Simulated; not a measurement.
# Si4C3P, PBE: a self-consistent calculation at fixed positions

Program: an electronic-structure code (development build), plane waves with its own PAW datasets. The cell is a crystal's, with a point defect. It was generated, and needn't be a real material.

## Input

Lengths are in Å, energies in eV and positions fractional. Keys for the starting density, mixing and convergence are left out.

```yaml
crystal:
  lattice:
    - [-2.170151, 2.325711, 4.649221]
    - [2.330781, -2.285996, 4.709679]
    - [2.254825, 2.310212, 0.050086]
  atoms:
    - { symbol: Si, position: [0.945361, 0.984915, 0.04364] }
    - { symbol: Si, position: [0.987178, 0.504104, 0.521705] }
    - { symbol: Si, position: [0.49183, 0.978856, 0.487657] }
    - { symbol: Si, position: [0.493805, 0.465962, 0.997738] }
    - { symbol: C, position: [0.048506, 0.139899, 0.551753] }
    - { symbol: C, position: [0.095999, 0.607439, 0.037014] }
    - { symbol: C, position: [0.620256, 0.13085, 0.06156] }
    - { symbol: P, position: [0.594575, 0.610564, 0.561292] }
kpoints:
  mp_grid: { grid: [4, 4, 6], shift: [0.5, 0.5, 0.0] }
magnetization:
  spin_polarized: false
scf:
  occupations: { method: gaussian, width: 0.0315 }
  lower_state_search: "off"
hamiltonian:
  pseudopotentials: { kind: paw }
  xc: pbe
total_charge: -2
basis:
  ecutwfc: 420
```

## Result

- Free energy: -4024.1540 eV per cell, -503.0193 eV per atom (its zero depends on the PAW datasets)
- Energy extrapolated to zero smearing: -4024.1528 eV per cell
- Valence electrons: 35
- k-points at the start of the run: 48
- Spin: not polarised

Electrons near each atom are the smooth valence density's integral over a sphere (radii in Å: Si 1.40, C 1.06, P 1.39). The spheres may overlap, only waves up to 11 Å⁻¹ are summed, and the values aren't ionic charges.

| Atom | Electrons |
|---|---|
| Si 1 | 4.49 |
| Si 2 | 4.58 |
| Si 3 | 4.17 |
| Si 4 | 5.01 |
| C 5 | 3.90 |
| C 6 | 4.10 |
| C 7 | 4.33 |
| P 8 | 6.18 |

Long-wave Fourier components of the smooth valence density, as its integral over the cell times exp(-iG·r), in electrons:

| h k l | d, Å | Re | Im |
|---|---|---|---|
| 0 1 0 | 5.353 | -0.98 | -0.54 |
| 1 0 0 | 5.258 | 0.30 | 2.36 |
| 1 1 0 | 4.677 | 1.05 | 1.07 |
| 0 0 1 | 3.226 | 0.51 | -0.16 |
| 1 -1 0 | 3.221 | -0.91 | 1.34 |
| 1 2 0 | 2.828 | 0.41 | -1.32 |
| 1 0 1 | 2.797 | -0.44 | 0.48 |
| 2 1 0 | 2.786 | -0.60 | 0.23 |
| 0 1 -1 | 2.767 | -0.45 | 0.90 |
| 0 1 1 | 2.760 | -0.66 | -0.41 |
| 1 0 -1 | 2.705 | -0.91 | -0.09 |
| 1 1 1 | 2.695 | 3.78 | 8.30 |
| 0 2 0 | 2.677 | 3.05 | -7.20 |
| 2 0 0 | 2.629 | 5.67 | -5.87 |

This state isn't known to be the ground state.
